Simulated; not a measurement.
# H8Cl2N4Zn, r2SCAN: a self-consistent calculation at fixed positions

Program: an electronic-structure code (development build), plane waves with its own PAW datasets. The cell is a crystal's, with a point defect. It was generated, and needn't be a real material.

## Input

Lengths are in Å, energies in eV and positions fractional. Keys for the starting density, mixing and convergence are left out.

```yaml
crystal:
  lattice:
    - [4.396893, 3.879634, 0.060454]
    - [4.338141, -3.812944, 0.070808]
    - [1.016319, 0.013405, -3.862839]
  atoms:
    - { symbol: H, position: [0.326409, 0.989453, 0.455717] }
    - { symbol: H, position: [0.989712, 0.667748, 0.567744] }
    - { symbol: H, position: [0.664139, 0.997568, 0.553593] }
    - { symbol: H, position: [0.978955, 0.3269, 0.452168] }
    - { symbol: Cl, position: [0.304593, 0.276807, 0.022373] }
    - { symbol: Cl, position: [0.678655, 0.729053, 0.972266] }
    - { symbol: "N", position: [0.260792, 0.872146, 0.622217] }
    - { symbol: H, position: [0.154149, 0.737263, 0.405184] }
    - { symbol: "N", position: [0.76115, 0.165851, 0.417282] }
    - { symbol: "N", position: [0.864656, 0.249083, 0.582917] }
    - { symbol: "N", position: [0.372307, 0.739828, 0.700859] }
    - { symbol: H, position: [0.263796, 0.603282, 0.325623] }
    - { symbol: H, position: [0.609067, 0.264187, 0.355212] }
    - { symbol: H, position: [0.723342, 0.381932, 0.670568] }
    - { symbol: Zn, position: [0.997318, 0.998973, 0.994604] }
kpoints:
  mp_grid: { grid: [3, 3, 5], shift: [0.0, 0.0, 0.0] }
magnetization:
  spin_polarized: false
scf:
  occupations: { method: methfessel_paxton, width: 0.2191 }
  lower_state_search: "off"
hamiltonian:
  pseudopotentials: { kind: paw }
  xc: r2scan
total_charge: 1
basis:
  ecutwfc: 500
```

## Result

- Free energy: -7154.2240 eV per cell, -476.9483 eV per atom (its zero depends on the PAW datasets)
- Energy extrapolated to zero smearing: -7154.2230 eV per cell
- Valence electrons: 53
- k-points at the start of the run: 23
- Spin: not polarised

Electrons near each atom are the smooth valence density's integral over a sphere (radii in Å: H 0.66, Cl 1.28, N 1.02, Zn 1.40). The spheres may overlap, only waves up to 11 Å⁻¹ are summed, and the values aren't ionic charges.

| Atom | Electrons |
|---|---|
| H 1 | 1.08 |
| H 2 | 0.49 |
| H 3 | 0.74 |
| H 4 | 1.25 |
| Cl 5 | 6.14 |
| Cl 6 | 6.13 |
| N 7 | 6.52 |
| H 8 | 0.72 |
| N 9 | 6.02 |
| N 10 | 6.21 |
| N 11 | 6.06 |
| H 12 | 0.57 |
| H 13 | 0.93 |
| H 14 | 0.81 |
| Zn 15 | 11.09 |

Long-wave Fourier components of the smooth valence density, as its integral over the cell times exp(-iG·r), in electrons:

| h k l | d, Å | Re | Im |
|---|---|---|---|
| 1 0 0 | 5.738 | 6.50 | 0.24 |
| 0 1 0 | 5.658 | 13.2 | -0.76 |
| 1 1 0 | 4.240 | 14.4 | -5.34 |
| 0 0 1 | 3.878 | 3.74 | 5.89 |
| 1 -1 0 | 3.846 | 3.63 | 5.12 |
| 1 0 1 | 3.490 | 6.57 | -3.22 |
| 0 1 1 | 3.463 | -1.67 | 3.81 |
| 1 1 1 | 3.280 | 1.75 | 6.04 |
| 1 0 -1 | 2.993 | 1.28 | -0.89 |
| 0 1 -1 | 2.986 | 9.54 | 1.54 |
| 2 0 0 | 2.869 | -4.00 | 6.07 |
| 0 2 0 | 2.829 | -6.40 | 0.07 |
| 1 -1 1 | 2.735 | 21.2 | -4.00 |
| 1 -1 -1 | 2.727 | 22.8 | 0.92 |

This state isn't known to be the ground state.
